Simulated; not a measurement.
# Mo2InO8Hg, PBE: a self-consistent calculation at fixed positions

Program: an electronic-structure code (development build), plane waves with its own PAW datasets. The cell is disordered. It was generated, and needn't be a real material.

## Input

Lengths are in Å, energies in eV and positions fractional. Keys for the starting density, mixing and convergence are left out.

```yaml
crystal:
  lattice:
    - [6.438751, 0.125783, -0.714081]
    - [-0.053167, 6.313816, 0.333672]
    - [-1.807686, -0.088971, 5.729677]
  atoms:
    - { symbol: Mo, position: [0.246836, 0.340328, 0.455338] }
    - { symbol: Mo, position: [0.803458, 0.504383, 0.636619] }
    - { symbol: In, position: [0.9457, 0.795291, 0.201401] }
    - { symbol: O, position: [0.1446, 0.787008, 0.876305] }
    - { symbol: O, position: [0.486076, 0.985534, 0.402376] }
    - { symbol: Hg, position: [0.702051, 0.312127, 0.100126] }
    - { symbol: O, position: [0.048491, 0.114044, 0.742631] }
    - { symbol: O, position: [0.634287, 0.000833, 0.793845] }
    - { symbol: O, position: [0.527414, 0.727813, 0.200054] }
    - { symbol: O, position: [0.283714, 0.91302, 0.626123] }
    - { symbol: O, position: [0.385766, 0.028978, 0.006019] }
    - { symbol: O, position: [0.420824, 0.622742, 0.835663] }
kpoints:
  mp_grid: { grid: [3, 3, 4], shift: [0.0, 0.0, 0.5] }
magnetization:
  spin_polarized: false
scf:
  occupations: { method: fermi_dirac }
  lower_state_search: "off"
hamiltonian:
  pseudopotentials: { kind: paw }
  xc: pbe
basis:
  ecutwfc: 420
```

## Result

- Free energy: -33821.2409 eV per cell, -2818.4367 eV per atom (its zero depends on the PAW datasets)
- Energy extrapolated to zero smearing: -33820.9089 eV per cell
- Valence electrons: 109
- k-points at the start of the run: 18
- Spin: not polarised

Electrons near each atom are the smooth valence density's integral over a sphere (radii in Å: Mo 1.40, In 1.40, O 0.95, Hg 1.40). The spheres may overlap, only waves up to 11 Å⁻¹ are summed, and the values aren't ionic charges.

| Atom | Electrons |
|---|---|
| Mo 1 | 11.84 |
| Mo 2 | 11.84 |
| In 3 | 11.08 |
| O 4 | 5.18 |
| O 5 | 5.15 |
| Hg 6 | 18.36 |
| O 7 | 5.18 |
| O 8 | 5.19 |
| O 9 | 5.18 |
| O 10 | 5.14 |
| O 11 | 5.14 |
| O 12 | 5.19 |

Long-wave Fourier components of the smooth valence density, as its integral over the cell times exp(-iG·r), in electrons:

| h k l | d, Å | Re | Im |
|---|---|---|---|
| 0 1 0 | 6.317 | 0.37 | -1.76 |
| 1 0 0 | 5.925 | -7.04 | 6.59 |
| 0 0 1 | 5.490 | 5.55 | -0.08 |
| 1 0 -1 | 5.215 | -14.5 | 11.7 |
| 1 1 0 | 4.371 | 3.95 | -9.33 |
| 1 -1 0 | 4.274 | -11.9 | -17.5 |
| 0 1 1 | 4.237 | 3.17 | 5.04 |
| 1 -1 -1 | 4.065 | -7.72 | -5.48 |
| 0 1 -1 | 4.056 | 7.36 | 0.72 |
| 1 1 -1 | 3.979 | 11.0 | 2.21 |
| 1 0 1 | 3.399 | 3.58 | 15.7 |
| 2 0 -1 | 3.205 | 5.06 | -0.78 |
| 0 2 0 | 3.158 | -3.69 | 15.0 |
| 1 1 1 | 3.045 | 32.2 | 6.37 |

This state isn't known to be the ground state.
